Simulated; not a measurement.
# RbCd4As3, PBE: a self-consistent calculation at fixed positions

Program: an electronic-structure code (development build), plane waves with its own PAW datasets. The cell is disordered. It was generated, and needn't be a real material.

## Input

Lengths are in Å, energies in eV and positions fractional. Keys for the starting density, mixing and convergence are left out.

```yaml
crystal:
  lattice:
    - [6.001204, 0.273196, -0.138814]
    - [0.707811, 5.529827, 0.266894]
    - [1.2629, -0.640217, 6.731174]
  atoms:
    - { symbol: Rb, position: [0.034049, 0.085463, 0.901844] }
    - { symbol: Cd, position: [0.348062, 0.462069, 0.609383] }
    - { symbol: Cd, position: [0.925171, 0.090809, 0.417926] }
    - { symbol: Cd, position: [0.842651, 0.599049, 0.601524] }
    - { symbol: Cd, position: [0.166537, 0.601788, 0.232698] }
    - { symbol: As, position: [0.504826, 0.684053, 0.92875] }
    - { symbol: As, position: [0.687362, 0.760021, 0.248729] }
    - { symbol: As, position: [0.485198, 0.171058, 0.106626] }
kpoints:
  mp_grid: { grid: [3, 4, 3], shift: [0.0, 0.5, 0.0] }
magnetization:
  spin_polarized: false
scf:
  occupations: { method: fermi_dirac }
  lower_state_search: "off"
hamiltonian:
  pseudopotentials: { kind: paw }
  xc: pbe
basis:
  ecutwfc: 420
```

## Result

- Free energy: -50852.5243 eV per cell, -6356.5655 eV per atom (its zero depends on the PAW datasets)
- Energy extrapolated to zero smearing: -50852.4707 eV per cell
- Valence electrons: 134
- k-points at the start of the run: 18
- Spin: not polarised

Electrons near each atom are the smooth valence density's integral over a sphere (radii in Å: Rb 1.40, Cd 1.40, As 1.40). The spheres may overlap, only waves up to 11 Å⁻¹ are summed, and the values aren't ionic charges.

| Atom | Electrons |
|---|---|
| Rb 1 | 7.50 |
| Cd 2 | 18.65 |
| Cd 3 | 18.66 |
| Cd 4 | 18.73 |
| Cd 5 | 18.71 |
| As 6 | 13.88 |
| As 7 | 13.87 |
| As 8 | 13.78 |

Long-wave Fourier components of the smooth valence density, as its integral over the cell times exp(-iG·r), in electrons:

| h k l | d, Å | Re | Im |
|---|---|---|---|
| 0 0 1 | 6.785 | -13.4 | -16.7 |
| 1 0 0 | 5.842 | -0.57 | 2.99 |
| 0 1 0 | 5.493 | -22.8 | 17.0 |
| 1 0 1 | 4.833 | -27.2 | -16.2 |
| 1 1 0 | 4.408 | -0.49 | 14.7 |
| 0 1 -1 | 4.378 | 9.34 | 18.6 |
| 0 1 1 | 4.168 | 18.0 | -11.7 |
| 1 0 -1 | 4.109 | -27.9 | -4.25 |
| 1 1 1 | 3.844 | 13.7 | -4.03 |
| 1 -1 0 | 3.690 | 21.2 | 20.2 |
| 1 1 -1 | 3.565 | -20.8 | -12.8 |
| 1 -1 1 | 3.445 | -4.23 | 10.7 |
| 0 0 2 | 3.393 | 0.44 | -16.4 |
| 1 0 2 | 3.166 | -11.3 | 22.0 |

This state isn't known to be the ground state.
